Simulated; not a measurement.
# Ni4O, PBE: a self-consistent calculation at fixed positions

Program: an electronic-structure code (development build), plane waves with its own PAW datasets. The cell is a known structure type with other elements put in, then strained and with its atoms displaced. It was generated, and needn't be a real material.

## Input

Lengths are in Å, energies in eV and positions fractional. Keys for the starting density, mixing and convergence are left out.

```yaml
crystal:
  lattice:
    - [-0.004269, -0.058749, 3.430644]
    - [2.749201, -2.81218, 1.759253]
    - [2.774479, 2.833188, -1.766137]
  atoms:
    - { symbol: Ni, position: [0.414566, 0.791056, 0.602882] }
    - { symbol: Ni, position: [0.179155, 0.410346, 0.799542] }
    - { symbol: Ni, position: [0.582414, 0.209459, 0.395377] }
    - { symbol: Ni, position: [0.809559, 0.587582, 0.189495] }
    - { symbol: O, position: [0.000679, 0.008331, 0.000272] }
kpoints:
  mp_grid: { grid: [6, 5, 5], shift: [0.5, 0.0, 0.5] }
magnetization:
  spin_polarized: false
scf:
  occupations: { method: fermi_dirac }
  lower_state_search: "off"
hamiltonian:
  pseudopotentials: { kind: paw }
  xc: pbe
basis:
  ecutwfc: 420
```

## Result

- Free energy: -23921.9917 eV per cell, -4784.3983 eV per atom (its zero depends on the PAW datasets)
- Energy extrapolated to zero smearing: -23921.7785 eV per cell
- Valence electrons: 78
- k-points at the start of the run: 75
- Spin: not polarised

Electrons near each atom are the smooth valence density's integral over a sphere (radii in Å: Ni 1.38, O 0.95). The spheres may overlap, only waves up to 11 Å⁻¹ are summed, and the values aren't ionic charges.

| Atom | Electrons |
|---|---|
| Ni 1 | 17.82 |
| Ni 2 | 17.87 |
| Ni 3 | 17.82 |
| Ni 4 | 17.86 |
| O 5 | 5.40 |

Long-wave Fourier components of the smooth valence density, as its integral over the cell times exp(-iG·r), in electrons:

| h k l | d, Å | Re | Im |
|---|---|---|---|
| 0 0 1 | 3.942 | -8.86 | 0.21 |
| 0 1 0 | 3.912 | -13.1 | -0.43 |
| 1 1 -1 | 2.968 | -10.3 | -0.23 |
| 1 0 -1 | 2.916 | -4.95 | 0.01 |
| 1 1 0 | 2.910 | -10.5 | -1.10 |
| 1 0 0 | 2.879 | -8.12 | 0.14 |
| 0 1 -1 | 2.792 | -6.24 | 0.30 |
| 0 1 1 | 2.762 | -10.9 | -0.07 |
| 1 1 -2 | 2.051 | 45.6 | -0.80 |
| 1 2 -1 | 2.040 | -7.40 | -0.25 |
| 1 0 -2 | 2.028 | -10.4 | 0.62 |
| 1 2 0 | 2.016 | 45.0 | 0.83 |
| 1 1 1 | 1.995 | -6.19 | -1.36 |
| 1 -1 -1 | 1.991 | 44.0 | 0.14 |

This state isn't known to be the ground state.
